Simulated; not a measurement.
# Cl, r2SCAN: a self-consistent calculation at fixed positions

Program: an electronic-structure code (development build), plane waves with its own PAW datasets. The cell is a known structure type with other elements put in, then strained and with its atoms displaced. It was generated, and needn't be a real material.

## Input

Lengths are in Å, energies in eV and positions fractional. Keys for the starting density, mixing and convergence are left out.

```yaml
crystal:
  lattice:
    - [0.126716, 2.474591, 2.473704]
    - [2.388244, 0.101657, 2.498763]
    - [2.535967, 2.647374, -0.046066]
  atoms:
    - { symbol: Cl, position: [0.036699, 0.987328, 0.102172] }
kpoints:
  mp_grid: { grid: [7, 6, 6], shift: [0.0, 0.0, 0.5] }
magnetization:
  spin_polarized: false
scf:
  occupations: { method: fermi_dirac }
  lower_state_search: "off"
hamiltonian:
  pseudopotentials: { kind: paw }
  xc: r2scan
basis:
  ecutwfc: 500
```

## Result

- Free energy: -1082.5172 eV per cell, -1082.5172 eV per atom (its zero depends on the PAW datasets)
- Energy extrapolated to zero smearing: -1082.4669 eV per cell
- Valence electrons: 7
- k-points at the start of the run: 126
- Spin: not polarised

Electrons near each atom are the smooth valence density's integral over a sphere (radii in Å: Cl 1.28). The spheres may overlap, only waves up to 11 Å⁻¹ are summed, and the values aren't ionic charges.

| Atom | Electrons |
|---|---|
| Cl 1 | 5.80 |

Long-wave Fourier components of the smooth valence density, as its integral over the cell times exp(-iG·r), in electrons:

| h k l | d, Å | Re | Im |
|---|---|---|---|
| 0 0 1 | 2.993 | 2.66 | -1.99 |
| 1 1 1 | 2.923 | 2.26 | -2.29 |
| 0 1 0 | 2.760 | 2.97 | 0.24 |
| 1 0 0 | 2.725 | 2.84 | -0.67 |
| 1 1 0 | 2.509 | 2.43 | -0.37 |
| 1 0 1 | 2.498 | 1.58 | -1.88 |
| 0 1 1 | 2.388 | 1.89 | -1.19 |
| 1 1 2 | 1.831 | 0.12 | -0.91 |
| 0 1 -1 | 1.795 | 0.65 | 0.57 |
| 2 1 1 | 1.746 | 0.40 | -0.66 |
| 1 0 -1 | 1.735 | 0.69 | 0.30 |
| 1 2 1 | 1.724 | 0.55 | -0.48 |
| 1 -1 0 | 1.637 | 0.57 | -0.18 |
| 1 0 2 | 1.563 | 0.02 | -0.35 |

This state isn't known to be the ground state.
